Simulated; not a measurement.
# Al2H6, PBE: a self-consistent calculation at fixed positions

Program: an electronic-structure code (development build), plane waves with its own PAW datasets. The cell is strained, with displaced atoms. It was generated, and needn't be a real material.

## Input

Lengths are in Å, energies in eV and positions fractional. Keys for the starting density, mixing and convergence are left out.

```yaml
crystal:
  lattice:
    - [2.102657, 3.704856, -0.086341]
    - [-2.330659, 3.836493, 0.063922]
    - [-0.056879, -2.525229, 3.967943]
  atoms:
    - { symbol: Al, position: [0.011072, 0.944295, 0.929791] }
    - { symbol: Al, position: [0.508643, 0.464356, 0.48296] }
    - { symbol: H, position: [0.846492, 0.638528, 0.764757] }
    - { symbol: H, position: [0.193969, 0.890835, 0.731716] }
    - { symbol: H, position: [0.608407, 0.25901, 0.718827] }
    - { symbol: H, position: [0.124852, 0.328068, 0.279219] }
    - { symbol: H, position: [0.735421, 0.136674, 0.205112] }
    - { symbol: H, position: [0.382155, 0.720009, 0.219172] }
kpoints:
  mp_grid: { grid: [5, 5, 5], shift: [0.0, 0.5, 0.5] }
magnetization:
  spin_polarized: false
scf:
  occupations: { method: gaussian, width: 0.1372 }
  lower_state_search: "off"
hamiltonian:
  pseudopotentials: { kind: paw }
  xc: pbe
basis:
  ecutwfc: 420
```

## Result

- Free energy: -1168.9219 eV per cell, -146.1152 eV per atom (its zero depends on the PAW datasets)
- Energy extrapolated to zero smearing: -1168.9219 eV per cell
- Valence electrons: 12
- k-points at the start of the run: 63
- Spin: not polarised

Electrons near each atom are the smooth valence density's integral over a sphere (radii in Å: Al 1.40, H 0.66). The spheres may overlap, only waves up to 11 Å⁻¹ are summed, and the values aren't ionic charges.

| Atom | Electrons |
|---|---|
| Al 1 | 2.78 |
| Al 2 | 2.55 |
| H 3 | 0.80 |
| H 4 | 0.82 |
| H 5 | 0.79 |
| H 6 | 0.72 |
| H 7 | 0.72 |
| H 8 | 0.73 |

Long-wave Fourier components of the smooth valence density, as its integral over the cell times exp(-iG·r), in electrons:

| h k l | d, Å | Re | Im |
|---|---|---|---|
| 0 0 1 | 3.954 | -0.01 | 0.32 |
| 0 1 0 | 3.781 | 0.04 | -0.14 |
| 1 1 -1 | 3.598 | 0.40 | -0.22 |
| 1 0 0 | 3.485 | 0.01 | 0.08 |
| 1 0 -1 | 3.239 | 1.75 | -0.38 |
| 0 1 -1 | 3.188 | 2.06 | 0.22 |
| 1 1 0 | 3.166 | 1.95 | 0.28 |
| 0 1 1 | 2.430 | -0.54 | 0.46 |
| 1 1 -2 | 2.340 | -0.87 | 1.04 |
| 1 0 1 | 2.251 | -0.65 | 0.36 |
| 1 2 -1 | 2.241 | -1.76 | -0.43 |
| 1 -1 0 | 2.210 | -0.99 | -0.36 |
| 2 1 -1 | 2.128 | -1.81 | -0.47 |
| 1 0 -2 | 2.057 | -0.32 | -0.45 |

This state isn't known to be the ground state.
